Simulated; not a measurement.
# ZrRb2Cl6, PBE: a self-consistent calculation at fixed positions

Program: an electronic-structure code (development build), plane waves with its own PAW datasets. The cell is strained, with displaced atoms. It was generated, and needn't be a real material.

## Input

Lengths are in Å, energies in eV and positions fractional. Keys for the starting density, mixing and convergence are left out.

```yaml
crystal:
  lattice:
    - [0.008559, 4.827468, 4.862324]
    - [5.063836, -0.098554, 4.969436]
    - [4.990967, 4.861712, -0.025685]
  atoms:
    - { symbol: Zr, position: [0.999531, 0.006759, 0.005803] }
    - { symbol: Rb, position: [0.26405, 0.243701, 0.258006] }
    - { symbol: Rb, position: [0.742517, 0.749612, 0.751266] }
    - { symbol: Cl, position: [0.752359, 0.235717, 0.241575] }
    - { symbol: Cl, position: [0.248156, 0.735744, 0.245344] }
    - { symbol: Cl, position: [0.243173, 0.750253, 0.754163] }
    - { symbol: Cl, position: [0.775031, 0.253825, 0.740501] }
    - { symbol: Cl, position: [0.245882, 0.227174, 0.764469] }
    - { symbol: Cl, position: [0.771756, 0.755966, 0.242207] }
kpoints:
  mp_grid: { grid: [3, 3, 3], shift: [0.5, 0.5, 0.0] }
magnetization:
  spin_polarized: false
scf:
  occupations: { method: gaussian, width: 0.1201 }
  lower_state_search: "off"
hamiltonian:
  pseudopotentials: { kind: paw }
  xc: pbe
basis:
  ecutwfc: 420
```

## Result

- Free energy: -17212.5449 eV per cell, -1912.5050 eV per atom (its zero depends on the PAW datasets)
- Energy extrapolated to zero smearing: -17212.5449 eV per cell
- Valence electrons: 72
- k-points at the start of the run: 14
- Spin: not polarised

Electrons near each atom are the smooth valence density's integral over a sphere (radii in Å: Zr 1.40, Rb 1.40, Cl 1.28). The spheres may overlap, only waves up to 11 Å⁻¹ are summed, and the values aren't ionic charges.

| Atom | Electrons |
|---|---|
| Zr 1 | 10.30 |
| Rb 2 | 7.45 |
| Rb 3 | 7.45 |
| Cl 4 | 6.31 |
| Cl 5 | 6.29 |
| Cl 6 | 6.25 |
| Cl 7 | 6.28 |
| Cl 8 | 6.33 |
| Cl 9 | 6.30 |

Long-wave Fourier components of the smooth valence density, as the integral over the cell of the density times exp(-iG·r), in electrons:

| h k l | d, Å | Re | Im |
|---|---|---|---|
| 0 1 0 | 5.821 | 10.6 | -0.23 |
| 0 0 1 | 5.709 | 10.2 | -0.30 |
| 1 1 1 | 5.666 | 13.6 | -0.61 |
| 1 0 0 | 5.654 | 10.7 | -0.12 |
| 0 1 1 | 5.022 | 6.90 | -0.03 |
| 1 1 0 | 4.927 | 6.96 | -0.12 |
| 1 0 1 | 4.892 | 6.90 | 0.12 |
| 1 2 1 | 3.546 | 8.35 | -1.85 |
| 1 -1 0 | 3.527 | 8.19 | 0.16 |
| 0 1 -1 | 3.519 | 8.34 | 0.19 |
| 1 0 -1 | 3.489 | 8.17 | -0.35 |
| 1 1 2 | 3.482 | 8.18 | -2.86 |
| 2 1 1 | 3.426 | 8.30 | 0.95 |
| 0 2 1 | 3.048 | 4.90 | -0.87 |

This state isn't known to be the ground state.
